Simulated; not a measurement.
# Ga4Te4Cl4, PBE: a self-consistent calculation at fixed positions

Program: an electronic-structure code (development build), plane waves with its own PAW datasets. The cell is a crystal's, with a point defect. It was generated, and needn't be a real material.

## Input

Lengths are in Å, energies in eV and positions fractional. Keys for the starting density, mixing and convergence are left out.

```yaml
crystal:
  lattice:
    - [5.917377, 0.021701, 0.055634]
    - [0.053644, 14.53805, -0.020112]
    - [0.038807, -0.005675, 4.060368]
  atoms:
    - { symbol: Ga, position: [0.033277, 0.323784, 0.969423] }
    - { symbol: Te, position: [0.958009, 0.701396, 0.019571] }
    - { symbol: Ga, position: [0.499884, 0.192857, 0.509318] }
    - { symbol: Ga, position: [0.468159, 0.823466, 0.511802] }
    - { symbol: Cl, position: [0.271088, 0.427012, 0.032383] }
    - { symbol: Cl, position: [0.740797, 0.561943, 0.993699] }
    - { symbol: Cl, position: [0.738803, 0.071595, 0.508036] }
    - { symbol: Cl, position: [0.231916, 0.933526, 0.475634] }
    - { symbol: Te, position: [0.239707, 0.158709, 0.983217] }
    - { symbol: Te, position: [0.744657, 0.843352, 0.00159] }
    - { symbol: Te, position: [0.755618, 0.340033, 0.481025] }
    - { symbol: Ga, position: [0.262983, 0.643735, 0.486916] }
kpoints:
  mp_grid: { grid: [3, 2, 5], shift: [0.0, 0.0, 0.5] }
magnetization:
  spin_polarized: true
scf:
  occupations: { method: fermi_dirac }
hamiltonian:
  pseudopotentials: { kind: paw }
  xc: pbe
basis:
  ecutwfc: 420
```

## Result

- Free energy: -47373.9895 eV per cell, -3947.8325 eV per atom (its zero depends on the PAW datasets)
- Energy extrapolated to zero smearing: -47373.9674 eV per cell
- Valence electrons: 144
- k-points at the start of the run: 16
- Spin: collinear, with every site's spin moment under 0.01 μB

Electrons near each atom are the smooth valence density's integral over a sphere (radii in Å: Ga 1.40, Te 1.40, Cl 1.28). The spheres may overlap, only waves up to 11 Å⁻¹ are summed, and the values aren't ionic charges.

| Atom | Electrons |
|---|---|
| Ga 1 | 12.28 |
| Te 2 | 14.26 |
| Ga 3 | 12.15 |
| Ga 4 | 12.20 |
| Cl 5 | 6.28 |
| Cl 6 | 6.18 |
| Cl 7 | 6.21 |
| Cl 8 | 6.27 |
| Te 9 | 14.16 |
| Te 10 | 14.30 |
| Te 11 | 14.19 |
| Ga 12 | 11.70 |

Long-wave Fourier components of the smooth valence density, as its integral over the cell times exp(-iG·r), in electrons:

| h k l | d, Å | Re | Im |
|---|---|---|---|
| 0 1 0 | 14.538 | 0.57 | -0.94 |
| 0 2 0 | 7.269 | -39.0 | 4.78 |
| 1 0 0 | 5.917 | 0.63 | 0.95 |
| 1 1 0 | 5.494 | -21.2 | 0.11 |
| 1 -1 0 | 5.466 | -10.7 | -2.54 |
| 0 3 0 | 4.846 | -2.39 | 0.38 |
| 1 2 0 | 4.605 | -25.3 | -1.26 |
| 1 -2 0 | 4.572 | 20.9 | -2.88 |
| 0 0 1 | 4.060 | 1.94 | -0.45 |
| 0 1 -1 | 3.913 | -11.4 | 1.23 |
| 0 1 1 | 3.907 | -4.45 | 5.54 |
| 1 3 0 | 3.763 | 40.0 | -4.13 |
| 1 -3 0 | 3.735 | 32.2 | 9.76 |
| 0 4 0 | 3.634 | -33.2 | -2.72 |

This state isn't known to be the ground state.
